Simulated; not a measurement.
# FeNbF6, a composed functional: a self-consistent calculation at fixed positions

Program: an electronic-structure code (development build), plane waves with its own PAW datasets. The cell is a known structure type with other elements put in, at an estimated volume. It was generated, and needn't be a real material.

## Input

Lengths are in Å, energies in eV and positions fractional. Keys for the starting density, mixing and convergence are left out.

```yaml
crystal:
  lattice:
    - [5.405785, 0.0, 0.0]
    - [-2.702892, 4.68155, 0.0]
    - [0.0, -3.12103, 4.818196]
  atoms:
    - { symbol: Fe, position: [0.5, 0.0, 0.5] }
    - { symbol: Nb, position: [0.0, 0.0, 0.0] }
    - { symbol: F, position: [0.3427, 0.4819, 0.2427] }
    - { symbol: F, position: [0.7608, 0.1035, 0.2427] }
    - { symbol: F, position: [0.1392, 0.9, 0.2427] }
    - { symbol: F, position: [0.6573, 0.5181, 0.7573] }
    - { symbol: F, position: [0.2392, 0.8965, 0.7573] }
    - { symbol: F, position: [0.8608, 0.1, 0.7573] }
kpoints:
  mp_grid: { grid: [2, 3, 2], shift: [0, 0, 0] }
magnetization:
  spin_polarized: false
scf:
  occupations: { method: fermi_dirac }
hamiltonian:
  pseudopotentials: { kind: paw }
  xc:
    exchange: pbe
    correlation: pbe
    exx: { coeff: 0.218, omega: 0.321 }
basis:
  ecutwfc: 420
```

## Result

The hybrid ran on the mesh above. Its free energy and density were then corrected to a 4×5×4 mesh, by adding the change that a PBE run showed between the two meshes.

- Free energy: -13884.9629 eV per cell, -1735.6204 eV per atom (its zero depends on the PAW datasets)
- Valence electrons: 71
- k-points at the start of the run: 8
- Spin: not polarised

Electrons near each atom are the smooth valence density's integral over a sphere (radii in Å: Fe 1.40, Nb 1.40, F 0.96). The spheres may overlap, only waves up to 11 Å⁻¹ are summed, and the values aren't ionic charges.

| Atom | Electrons |
|---|---|
| Fe 1 | 15.20 |
| Nb 2 | 11.71 |
| F 3 | 6.76 |
| F 4 | 6.76 |
| F 5 | 6.76 |
| F 6 | 6.76 |
| F 7 | 6.76 |
| F 8 | 6.76 |

Long-wave Fourier components of the smooth valence density, as its integral over the cell times exp(-iG·r), in electrons:

| h k l | d, Å | Re | Im |
|---|---|---|---|
| 0 0 1 | 4.818 | -2.43 | 0.00 |
| 0 1 -1 | 4.454 | -2.32 | 0.00 |
| 1 -1 0 | 4.454 | -2.29 | 0.00 |
| 1 0 0 | 4.454 | -2.30 | 0.00 |
| 1 -1 1 | 3.929 | 28.4 | 0.00 |
| 0 1 0 | 3.929 | 28.4 | 0.00 |
| 1 0 -1 | 3.929 | 28.4 | 0.00 |
| 0 1 -2 | 2.861 | 10.9 | 0.00 |
| 1 0 1 | 2.861 | 10.9 | 0.00 |
| 1 -1 -1 | 2.861 | 11.0 | 0.00 |
| 2 -1 0 | 2.703 | 3.09 | 0.00 |
| 1 1 -1 | 2.703 | 3.05 | 0.00 |
| 1 -2 1 | 2.703 | 3.08 | 0.00 |
| 1 0 -2 | 2.460 | -5.83 | 0.00 |

This state isn't known to be the ground state.
